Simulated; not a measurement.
# Ti2GeCdSe4, PBE: a self-consistent calculation at fixed positions

Program: an electronic-structure code (development build), plane waves with its own PAW datasets. The cell is a known structure type with other elements put in, then strained and with its atoms displaced. It was generated, and needn't be a real material.

## Input

Lengths are in Å, energies in eV and positions fractional. Keys for the starting density, mixing and convergence are left out.

```yaml
crystal:
  lattice:
    - [-0.082838, 5.73692, -0.019702]
    - [5.641292, -0.082838, -0.044424]
    - [2.822957, 2.846436, -5.542054]
  atoms:
    - { symbol: Ti, position: [0.255918, 0.777527, 0.44336] }
    - { symbol: Ti, position: [0.710611, 0.242153, 0.496264] }
    - { symbol: Ge, position: [0.500252, 0.484081, 0.001955] }
    - { symbol: Cd, position: [0.990454, 0.985364, 0.975967] }
    - { symbol: Se, position: [0.377726, 0.367091, 0.741808] }
    - { symbol: Se, position: [0.612474, 0.104904, 0.257882] }
    - { symbol: Se, position: [0.856918, 0.833942, 0.782131] }
    - { symbol: Se, position: [0.118877, 0.605984, 0.241228] }
kpoints:
  mp_grid: { grid: [4, 4, 3], shift: [0.0, 0.5, 0.5] }
magnetization:
  spin_polarized: false
scf:
  occupations: { method: fermi_dirac, width: 0.0168 }
  lower_state_search: "off"
hamiltonian:
  pseudopotentials: { kind: paw }
  xc: pbe
basis:
  ecutwfc: 420
```

## Result

- Free energy: -39424.4896 eV per cell, -4928.0612 eV per atom (its zero depends on the PAW datasets)
- Energy extrapolated to zero smearing: -39424.4848 eV per cell
- Valence electrons: 122
- k-points at the start of the run: 24
- Spin: not polarised

Electrons near each atom are the smooth valence density's integral over a sphere (radii in Å: Ti 1.40, Ge 1.40, Cd 1.40, Se 1.40). The spheres may overlap, only waves up to 11 Å⁻¹ are summed, and the values aren't ionic charges.

| Atom | Electrons |
|---|---|
| Ti 1 | 11.14 |
| Ti 2 | 11.10 |
| Ge 3 | 13.14 |
| Cd 4 | 19.19 |
| Se 5 | 15.29 |
| Se 6 | 15.48 |
| Se 7 | 15.48 |
| Se 8 | 15.33 |

Long-wave Fourier components of the smooth valence density, as its integral over the cell times exp(-iG·r), in electrons:

| h k l | d, Å | Re | Im |
|---|---|---|---|
| 0 0 1 | 5.509 | 12.0 | -1.57 |
| 1 0 1 | 5.103 | 6.22 | 4.18 |
| 1 0 0 | 5.072 | 0.60 | 1.52 |
| 0 1 1 | 5.053 | 5.06 | 4.49 |
| 0 1 0 | 4.988 | 4.94 | 1.98 |
| 1 -1 0 | 4.081 | 9.24 | -5.67 |
| 1 1 1 | 3.963 | 8.66 | 3.03 |
| 1 -1 -1 | 3.289 | 37.1 | -49.7 |
| 1 -1 1 | 3.269 | 44.0 | 51.2 |
| 1 1 2 | 3.243 | 42.1 | -31.9 |
| 1 1 0 | 3.193 | 29.9 | 47.9 |
| 1 0 2 | 3.103 | 1.67 | 8.25 |
| 0 1 2 | 3.100 | -1.24 | 7.66 |
| 1 0 -1 | 3.083 | 12.2 | 0.50 |

This state isn't known to be the ground state.
